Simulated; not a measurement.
# RbF3Na, PBE: a self-consistent calculation at fixed positions

Program: an electronic-structure code (development build), plane waves with its own PAW datasets. The cell is a known structure type with other elements put in, at an estimated volume. It was generated, and needn't be a real material.

## Input

Lengths are in Å, energies in eV and positions fractional. Keys for the starting density, mixing and convergence are left out.

```yaml
crystal:
  lattice:
    - [4.3657, 0.0, 0.0]
    - [0.0, 4.3657, 0.0]
    - [0.0, 0.0, 4.3657]
  atoms:
    - { symbol: Rb, position: [0.0, 0.0, 0.0] }
    - { symbol: F, position: [0.5, 0.5, 0.0] }
    - { symbol: F, position: [0.0, 0.5, 0.5] }
    - { symbol: F, position: [0.5, 0.0, 0.5] }
    - { symbol: Na, position: [0.5, 0.5, 0.5] }
kpoints:
  mp_grid: { grid: [4, 4, 4], shift: [0.0, 0.0, 0.0] }
magnetization:
  spin_polarized: false
scf:
  occupations: { method: cold, width: 0.0898 }
  lower_state_search: "off"
hamiltonian:
  pseudopotentials: { kind: paw }
  xc: pbe
basis:
  ecutwfc: 420
```

## Result

- Free energy: -7180.9038 eV per cell, -1436.1808 eV per atom (its zero depends on the PAW datasets)
- Energy extrapolated to zero smearing: -7180.9070 eV per cell
- Valence electrons: 39
- k-points at the start of the run: 10
- Spin: not polarised

Electrons near each atom are the smooth valence density's integral over a sphere (radii in Å: Rb 1.40, F 0.96, Na 1.40). The spheres may overlap, only waves up to 11 Å⁻¹ are summed, and the values aren't ionic charges.

| Atom | Electrons |
|---|---|
| Rb 1 | 7.44 |
| F 2 | 6.57 |
| F 3 | 6.57 |
| F 4 | 6.57 |
| Na 5 | 8.69 |

Long-wave Fourier components of the smooth valence density, as its integral over the cell times exp(-iG·r), in electrons:

| h k l | d, Å | Re | Im |
|---|---|---|---|
| 0 0 1 | 4.366 | -7.91 | 0.00 |
| 0 1 0 | 4.366 | -7.91 | 0.00 |
| 1 0 0 | 4.366 | -7.91 | 0.00 |
| 0 1 1 | 3.087 | 5.54 | 0.00 |
| 0 1 -1 | 3.087 | 5.54 | 0.00 |
| 1 0 1 | 3.087 | 5.54 | 0.00 |
| 1 0 -1 | 3.087 | 5.54 | 0.00 |
| 1 1 0 | 3.087 | 5.54 | 0.00 |
| 1 -1 0 | 3.087 | 5.54 | 0.00 |
| 1 1 1 | 2.521 | 11.7 | 0.00 |
| 1 1 -1 | 2.521 | 11.7 | 0.00 |
| 1 -1 1 | 2.521 | 11.7 | 0.00 |
| 1 -1 -1 | 2.521 | 11.7 | 0.00 |
| 0 0 2 | 2.183 | 21.0 | 0.00 |

This state isn't known to be the ground state.
